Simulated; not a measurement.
# P2Tl2O8, a composed functional: a self-consistent calculation at fixed positions

Program: an electronic-structure code (development build), plane waves with its own PAW datasets. The cell is strained, with displaced atoms. It was generated, and needn't be a real material.

## Input

Lengths are in Å, energies in eV and positions fractional. Keys for the starting density, mixing and convergence are left out.

```yaml
crystal:
  lattice:
    - [2.581886, 3.916831, -0.017121]
    - [2.690234, -3.989807, -0.017201]
    - [0.044985, -7.0e-05, -6.908076]
  atoms:
    - { symbol: P, position: [0.355411, 0.626295, 0.747775] }
    - { symbol: P, position: [0.649883, 0.357543, 0.24001] }
    - { symbol: Tl, position: [0.023554, 0.002997, 0.994999] }
    - { symbol: Tl, position: [0.999091, 0.986948, 0.499587] }
    - { symbol: O, position: [0.703633, 0.768388, 0.733793] }
    - { symbol: O, position: [0.302775, 0.239623, 0.242371] }
    - { symbol: O, position: [0.764171, 0.704579, 0.26085] }
    - { symbol: O, position: [0.22469, 0.283807, 0.746391] }
    - { symbol: O, position: [0.244787, 0.765839, 0.931566] }
    - { symbol: O, position: [0.749775, 0.241698, 0.428695] }
    - { symbol: O, position: [0.758164, 0.237066, 0.064733] }
    - { symbol: O, position: [0.252083, 0.767919, 0.572414] }
kpoints:
  mp_grid: { grid: [4, 4, 3], shift: [0.0, 0.0, 0.0] }
magnetization:
  spin_polarized: false
scf:
  occupations: { method: fermi_dirac }
  lower_state_search: "off"
hamiltonian:
  pseudopotentials: { kind: paw }
  xc:
    exchange: { pbe: { weight: 1.0, kappa: 0.708, mu: 0.1775 } }
    correlation: pbe
basis:
  ecutwfc: 420
```

## Result

- Free energy: -28743.6844 eV per cell, -2395.3070 eV per atom (its zero depends on the PAW datasets)
- Energy extrapolated to zero smearing: -28743.6844 eV per cell
- Valence electrons: 84
- k-points at the start of the run: 26
- Spin: not polarised

Electrons near each atom are the smooth valence density's integral over a sphere (radii in Å: P 1.39, Tl 1.40, O 0.95). The spheres may overlap, only waves up to 11 Å⁻¹ are summed, and the values aren't ionic charges.

| Atom | Electrons |
|---|---|
| P 1 | 9.55 |
| P 2 | 9.93 |
| Tl 3 | 11.74 |
| Tl 4 | 11.69 |
| O 5 | 5.96 |
| O 6 | 5.96 |
| O 7 | 5.90 |
| O 8 | 5.95 |
| O 9 | 5.93 |
| O 10 | 5.90 |
| O 11 | 5.95 |
| O 12 | 5.96 |

Long-wave Fourier components of the smooth valence density, as its integral over the cell times exp(-iG·r), in electrons:

| h k l | d, Å | Re | Im |
|---|---|---|---|
| 0 0 1 | 6.908 | -0.54 | 0.42 |
| 0 1 0 | 4.442 | 15.0 | 0.26 |
| 1 0 0 | 4.330 | 13.3 | -1.09 |
| 1 -1 0 | 3.952 | 14.5 | -1.92 |
| 0 1 1 | 3.755 | -11.9 | -1.07 |
| 0 1 -1 | 3.718 | 12.1 | -2.80 |
| 1 0 1 | 3.687 | 12.6 | -1.37 |
| 1 0 -1 | 3.651 | -11.9 | -2.69 |
| 0 0 2 | 3.454 | 4.86 | -0.68 |
| 1 -1 1 | 3.431 | -10.9 | -0.24 |
| 1 -1 -1 | 3.430 | 9.37 | -0.84 |
| 0 1 2 | 2.741 | 16.3 | 0.62 |
| 1 0 2 | 2.715 | 14.9 | 0.24 |
| 0 1 -2 | 2.712 | 16.1 | 0.28 |

This state isn't known to be the ground state.
